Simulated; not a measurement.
# Eu2, r2SCAN: a self-consistent calculation at fixed positions

Program: an electronic-structure code (development build), plane waves with its own PAW datasets. The cell is a known structure type with other elements put in, at an estimated volume. It was generated, and needn't be a real material.

## Input

Lengths are in Å, energies in eV and positions fractional. Keys for the starting density, mixing and convergence are left out.

```yaml
crystal:
  lattice:
    - [2.30746341, 3.9966415, 0.0]
    - [-2.30746341, 3.9966415, 0.0]
    - [-2.30746341, 1.3322105, 4.01071292]
  atoms:
    - { symbol: Eu, position: [0.23401, 0.53198, 0.70203], spin: 7.0 }
    - { symbol: Eu, position: [0.76599, 0.46802, 0.29797], spin: -7.0 }
kpoints:
  mp_grid: { grid: [5, 5, 5], shift: [0.0, 0.0, 0.0] }
magnetization:
  spin_polarized: true
scf:
  occupations: { method: fermi_dirac, width: 0.1148 }
hamiltonian:
  pseudopotentials: { kind: paw }
  xc: r2scan
basis:
  ecutwfc: 500
```

## Result

- Free energy: -17559.3502 eV per cell, -8779.6751 eV per atom (its zero depends on the PAW datasets)
- Energy extrapolated to zero smearing: -17559.3111 eV per cell
- Valence electrons: 34
- k-points at the start of the run: 63 (the crystal's symmetry wasn't imposed)
- Spin: collinear
- Total spin moment of the cell: about 0.0 μB

Electrons near each atom are the smooth valence density's integral over a sphere (radii in Å: Eu 1.40). The spheres may overlap, only waves up to 11 Å⁻¹ are summed, and the values aren't ionic charges. The spin moments are the program's own, from other spheres that don't overlap.

| Atom | Electrons | Spin moment, μB |
|---|---|---|
| Eu 1 | 14.90 | 6.84 |
| Eu 2 | 14.90 | -6.84 |

Long-wave Fourier components of the smooth valence density, as its integral over the cell times exp(-iG·r), in electrons:

| h k l | d, Å | Re | Im |
|---|---|---|---|
| 0 0 1 | 4.011 | -7.11 | 0.00 |
| 0 1 1 | 3.793 | 2.32 | 0.00 |
| 1 0 0 | 3.793 | 2.32 | 0.00 |
| 1 1 0 | 3.793 | 2.32 | 0.00 |
| 0 1 0 | 3.329 | -20.5 | 0.00 |
| 1 0 -1 | 3.329 | -20.5 | 0.00 |
| 1 1 1 | 3.329 | -20.5 | 0.00 |
| 1 1 -1 | 2.403 | 14.4 | 0.00 |
| 0 1 2 | 2.403 | 14.4 | 0.00 |
| 1 0 1 | 2.403 | 14.4 | 0.00 |
| 1 -1 -1 | 2.308 | 15.0 | 0.00 |
| 1 2 1 | 2.308 | 15.0 | 0.00 |
| 2 1 0 | 2.308 | 15.0 | 0.00 |
| 0 1 -1 | 2.062 | 6.19 | 0.00 |

A later search on this cell and these settings reached a state 71 meV per atom lower, so the state above isn't the ground state.
